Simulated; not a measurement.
# CaVC2O6, PBEsol: a self-consistent calculation at fixed positions

Program: an electronic-structure code (development build), plane waves with its own PAW datasets. The cell is a known structure type with other elements put in, at an estimated volume. It was generated, and needn't be a real material.

## Input

Lengths are in Å, energies in eV and positions fractional. Keys for the starting density, mixing and convergence are left out.

```yaml
crystal:
  lattice:
    - [4.84258355, 0.0, 0.0]
    - [-2.42129178, 4.19380045, 0.0]
    - [-2.42129178, 1.39792976, 5.37157453]
  atoms:
    - { symbol: Ca, position: [0.0, 0.0, 0.0] }
    - { symbol: V, position: [0.5, 0.5, 0.5] }
    - { symbol: C, position: [0.7577, 0.2423, 0.2731] }
    - { symbol: C, position: [0.2423, 0.7577, 0.7269] }
    - { symbol: O, position: [0.0389, 0.279, 0.268] }
    - { symbol: O, position: [0.721, 0.4919, 0.268] }
    - { symbol: O, position: [0.5081, 0.9611, 0.268] }
    - { symbol: O, position: [0.9611, 0.721, 0.732] }
    - { symbol: O, position: [0.279, 0.5081, 0.732] }
    - { symbol: O, position: [0.4919, 0.0389, 0.732] }
kpoints:
  mp_grid: { grid: [5, 5, 4], shift: [0.5, 0.5, 0.5] }
magnetization:
  spin_polarized: false
scf:
  occupations: { method: fermi_dirac }
  lower_state_search: "off"
hamiltonian:
  pseudopotentials: { kind: paw }
  xc: pbesol
basis:
  ecutwfc: 420
```

## Result

- Free energy: -8540.3096 eV per cell, -854.0310 eV per atom (its zero depends on the PAW datasets)
- Energy extrapolated to zero smearing: -8540.1453 eV per cell
- Valence electrons: 67
- k-points at the start of the run: 50
- Spin: not polarised

Electrons near each atom are the smooth valence density's integral over a sphere (radii in Å: Ca 1.40, V 1.40, C 1.06, O 0.95). The spheres may overlap, only waves up to 11 Å⁻¹ are summed, and the values aren't ionic charges.

| Atom | Electrons |
|---|---|
| Ca 1 | 8.49 |
| V 2 | 12.36 |
| C 3 | 5.89 |
| C 4 | 5.89 |
| O 5 | 5.96 |
| O 6 | 5.96 |
| O 7 | 5.96 |
| O 8 | 5.96 |
| O 9 | 5.96 |
| O 10 | 5.96 |

Long-wave Fourier components of the smooth valence density, as its integral over the cell times exp(-iG·r), in electrons:

| h k l | d, Å | Re | Im |
|---|---|---|---|
| 0 0 1 | 5.372 | -7.74 | 0.00 |
| 1 0 0 | 4.059 | -4.87 | 0.00 |
| 0 1 0 | 4.059 | -4.87 | 0.00 |
| 1 -1 -1 | 4.059 | -4.87 | 0.00 |
| 0 1 1 | 3.720 | 3.56 | 0.00 |
| 1 0 -1 | 3.720 | 3.56 | 0.00 |
| 1 -1 0 | 3.720 | 3.56 | 0.00 |
| 1 0 1 | 2.905 | 24.5 | 0.00 |
| 1 -1 -2 | 2.905 | 24.5 | 0.00 |
| 0 1 -1 | 2.905 | 24.5 | 0.00 |
| 0 0 2 | 2.686 | -14.8 | 0.00 |
| 0 1 2 | 2.555 | 1.22 | 0.00 |
| 1 0 -2 | 2.555 | 1.22 | 0.00 |
| 1 -1 1 | 2.555 | 1.22 | 0.00 |

This state isn't known to be the ground state.
